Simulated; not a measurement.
# F6Rb2KCr, r2SCAN0: a self-consistent calculation at fixed positions

Program: an electronic-structure code (development build), plane waves with its own PAW datasets. The cell matches entry 1532268 of the Crystallography Open Database, at 1.050 times its volume per atom.

## Input

Lengths are in Å, energies in eV and positions fractional. Keys for the starting density, mixing and convergence are left out.

```yaml
crystal:
  lattice:
    - [0.0, 4.480775, 4.480775]
    - [4.480775, 0.0, 4.480775]
    - [4.480775, 4.480775, 0.0]
  atoms:
    - { symbol: F, position: [0.78, 0.22, 0.22] }
    - { symbol: F, position: [0.22, 0.78, 0.22] }
    - { symbol: F, position: [0.22, 0.78, 0.78] }
    - { symbol: F, position: [0.78, 0.22, 0.78] }
    - { symbol: F, position: [0.22, 0.22, 0.78] }
    - { symbol: F, position: [0.78, 0.78, 0.22] }
    - { symbol: Rb, position: [0.25, 0.25, 0.25] }
    - { symbol: Rb, position: [0.75, 0.75, 0.75] }
    - { symbol: K, position: [0.5, 0.5, 0.5] }
    - { symbol: Cr, position: [0.0, 0.0, 0.0] }
kpoints:
  mp_grid: { grid: [2, 2, 2], shift: [0, 0, 0] }
magnetization:
  spin_polarized: false
scf:
  occupations: { method: fermi_dirac }
hamiltonian:
  pseudopotentials: { kind: paw }
  xc: r2scan0
basis:
  ecutwfc: 500
```

## Result

The hybrid ran on the mesh above. Its free energy and density were then corrected to a 4×4×4 mesh, by adding the change that an r2SCAN run showed between the two meshes.

- Free energy: -16342.9631 eV per cell, -1634.2963 eV per atom (its zero depends on the PAW datasets)
- Valence electrons: 83
- k-points at the start of the run: 3
- Spin: not polarised

Electrons near each atom are the smooth valence density's integral over a sphere (radii in Å: F 0.96, Rb 1.40, K 1.40, Cr 1.40). The spheres may overlap, only waves up to 11 Å⁻¹ are summed, and the values aren't ionic charges.

| Atom | Electrons |
|---|---|
| F 1 | 6.75 |
| F 2 | 6.75 |
| F 3 | 6.75 |
| F 4 | 6.75 |
| F 5 | 6.75 |
| F 6 | 6.75 |
| Rb 7 | 7.43 |
| Rb 8 | 7.43 |
| K 9 | 7.92 |
| Cr 10 | 13.72 |

Long-wave Fourier components of the smooth valence density, as its integral over the cell times exp(-iG·r), in electrons:

| h k l | d, Å | Re | Im |
|---|---|---|---|
| 0 0 1 | 5.174 | 12.0 | 0.00 |
| 0 1 0 | 5.174 | 12.0 | 0.00 |
| 1 0 0 | 5.174 | 12.0 | 0.00 |
| 1 1 1 | 5.174 | 12.0 | 0.00 |
| 0 1 1 | 4.481 | 19.4 | 0.00 |
| 1 0 1 | 4.481 | 19.4 | 0.00 |
| 1 1 0 | 4.481 | 19.4 | 0.00 |
| 0 1 -1 | 3.168 | 13.8 | 0.00 |
| 1 0 -1 | 3.168 | 13.8 | 0.00 |
| 1 1 2 | 3.168 | 13.8 | 0.00 |
| 1 2 1 | 3.168 | 13.8 | 0.00 |
| 1 -1 0 | 3.168 | 13.8 | 0.00 |
| 2 1 1 | 3.168 | 13.8 | 0.00 |
| 1 1 -1 | 2.702 | 2.25 | 0.00 |

This state isn't known to be the ground state.
